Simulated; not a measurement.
# CH3, a composed functional: a self-consistent calculation at fixed positions

Program: an electronic-structure code (development build), plane waves with its own PAW datasets. The system is an isolated atom, molecule or cluster in a periodic box.

## Input

Lengths are in Å, energies in eV and positions fractional. Keys for the starting density, mixing and convergence are left out.

```yaml
crystal:
  lattice:
    - [11.162809, 0.0, 0.0]
    - [0.0, 9.933697, 0.0]
    - [0.0, 0.0, 10.990866]
  atoms:
    - { symbol: C, position: [0.517736398, 0.530050374, 0.511989027], spin: 1.0 }
    - { symbol: H, position: [0.423862545, 0.508953458, 0.546426225] }
    - { symbol: H, position: [0.576137455, 0.469949626, 0.573524736] }
    - { symbol: H, position: [0.529671674, 0.491462444, 0.426475264] }
kpoints:
  mp_grid: { grid: [1, 1, 1], shift: [0.0, 0.0, 0.0] }
magnetization:
  spin_polarized: true
scf:
  occupations: { method: fermi_dirac }
hamiltonian:
  pseudopotentials: { kind: paw }
  xc: { exchange: r2scan, correlation: pbe }
basis:
  ecutwfc: 500
```

## Result

- Free energy: -298.2311 eV per cell, -74.5578 eV per atom (its zero depends on the PAW datasets)
- Energy extrapolated to zero smearing: -298.2311 eV per cell
- Valence electrons: 7
- k-points at the start of the run: 1
- Spin: collinear
- Total spin moment of the cell: about 1.0 μB

Electrons near each atom are the smooth valence density's integral over a sphere (radii in Å: C 1.06, H 0.66). The spheres may overlap, only waves up to 11 Å⁻¹ are summed, and the values aren't ionic charges. The spin moments are the program's own, from other spheres that don't overlap.

| Atom | Electrons | Spin moment, μB |
|---|---|---|
| C 1 | 4.20 | 0.16 |
| H 2 | 0.83 | 0.00 |
| H 3 | 0.85 | 0.00 |
| H 4 | 0.97 | 0.00 |

Long-wave Fourier components of the smooth valence density, as its integral over the cell times exp(-iG·r), in electrons:

| h k l | d, Å | Re | Im |
|---|---|---|---|
| 1 0 0 | 11.163 | -6.50 | 0.62 |
| 0 0 1 | 10.991 | -6.50 | 0.57 |
| 0 1 0 | 9.934 | -6.58 | 0.61 |
| 1 0 1 | 7.832 | 6.01 | -1.04 |
| 1 0 -1 | 7.832 | 6.07 | -0.06 |
| 1 1 0 | 7.421 | 6.13 | -1.16 |
| 1 -1 0 | 7.421 | 6.09 | 0.01 |
| 0 1 1 | 7.370 | 6.09 | -1.12 |
| 0 1 -1 | 7.370 | 6.13 | -0.06 |
| 1 1 1 | 6.150 | -5.65 | 1.55 |
| 1 1 -1 | 6.150 | -5.74 | 0.60 |
| 1 -1 1 | 6.150 | -5.66 | 0.37 |
| 1 -1 -1 | 6.150 | -5.67 | -0.48 |
| 2 0 0 | 5.581 | 5.20 | -1.08 |

This state isn't known to be the ground state.
